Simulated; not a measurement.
# Li8Pb3SeAg4, a composed functional: a self-consistent calculation at fixed positions

Program: an electronic-structure code (development build), plane waves with its own PAW datasets. The cell is a crystal's, with a point defect. It was generated, and needn't be a real material.

## Input

Lengths are in Å, energies in eV and positions fractional. Keys for the starting density, mixing and convergence are left out.

```yaml
crystal:
  lattice:
    - [-6.641393, 0.090422, 0.024527]
    - [-0.024527, 0.015752, 6.733901]
    - [3.218011, 6.38796, 3.370438]
  atoms:
    - { symbol: Li, position: [0.888255, 0.142287, 0.243762] }
    - { symbol: Li, position: [0.384717, 0.613923, 0.263782] }
    - { symbol: Li, position: [0.639924, 0.86745, 0.745157] }
    - { symbol: Li, position: [0.127903, 0.373272, 0.741792] }
    - { symbol: Pb, position: [0.985206, 0.018335, 0.991681] }
    - { symbol: Pb, position: [0.507815, 0.502513, 0.013629] }
    - { symbol: Se, position: [0.76404, 0.735193, 0.518849] }
    - { symbol: Pb, position: [0.233131, 0.25546, 0.473979] }
    - { symbol: Ag, position: [0.596825, 0.371612, 0.73853] }
    - { symbol: Ag, position: [0.122146, 0.875112, 0.736667] }
    - { symbol: Ag, position: [0.883984, 0.632062, 0.25213] }
    - { symbol: Ag, position: [0.392776, 0.105236, 0.279131] }
    - { symbol: Li, position: [0.755047, 0.232628, 0.504084] }
    - { symbol: Li, position: [0.228756, 0.754063, 0.489602] }
    - { symbol: Li, position: [0.984684, 0.535452, 0.998548] }
    - { symbol: Li, position: [0.501309, 0.005442, 0.001957] }
kpoints:
  mp_grid: { grid: [3, 3, 3], shift: [0.0, 0.0, 0.5] }
magnetization:
  spin_polarized: false
scf:
  occupations: { method: fermi_dirac }
  lower_state_search: "off"
hamiltonian:
  pseudopotentials: { kind: paw }
  xc: { exchange: { rpbe: 0.84, slater: 0.16 }, correlation: lda }
basis:
  ecutwfc: 420
```

## Result

- Free energy: -73492.1828 eV per cell, -4593.2614 eV per atom (its zero depends on the PAW datasets)
- Energy extrapolated to zero smearing: -73492.1405 eV per cell
- Valence electrons: 158
- k-points at the start of the run: 14
- Spin: not polarised

Electrons near each atom are the smooth valence density's integral over a sphere (radii in Å: Li 1.40, Pb 1.40, Se 1.40, Ag 1.40). The spheres may overlap, only waves up to 11 Å⁻¹ are summed, and the values aren't ionic charges.

| Atom | Electrons |
|---|---|
| Li 1 | 2.73 |
| Li 2 | 2.66 |
| Li 3 | 2.68 |
| Li 4 | 2.63 |
| Pb 5 | 12.21 |
| Pb 6 | 12.20 |
| Se 7 | 15.00 |
| Pb 8 | 12.29 |
| Ag 9 | 18.12 |
| Ag 10 | 18.13 |
| Ag 11 | 18.16 |
| Ag 12 | 18.14 |
| Li 13 | 2.62 |
| Li 14 | 2.64 |
| Li 15 | 2.63 |
| Li 16 | 2.56 |

Long-wave Fourier components of the smooth valence density, as its integral over the cell times exp(-iG·r), in electrons:

| h k l | d, Å | Re | Im |
|---|---|---|---|
| 0 0 1 | 6.423 | -8.67 | -0.55 |
| 0 1 1 | 5.976 | -1.92 | -1.58 |
| 1 0 0 | 5.966 | 0.73 | 3.24 |
| 0 1 0 | 5.953 | 0.42 | 3.43 |
| 1 0 -1 | 5.833 | 0.54 | 1.18 |
| 1 1 0 | 4.745 | -3.09 | 3.62 |
| 1 -1 -1 | 4.711 | -2.86 | 0.87 |
| 1 1 1 | 3.859 | 30.3 | 49.1 |
| 1 -1 0 | 3.829 | 31.4 | -49.8 |
| 1 1 -1 | 3.775 | 34.8 | -49.3 |
| 1 -1 -2 | 3.769 | 30.8 | 50.3 |
| 1 0 1 | 3.645 | -1.05 | 0.35 |
| 0 1 2 | 3.621 | 6.30 | 6.68 |
| 0 1 -1 | 3.606 | 0.14 | -2.59 |

This state isn't known to be the ground state.
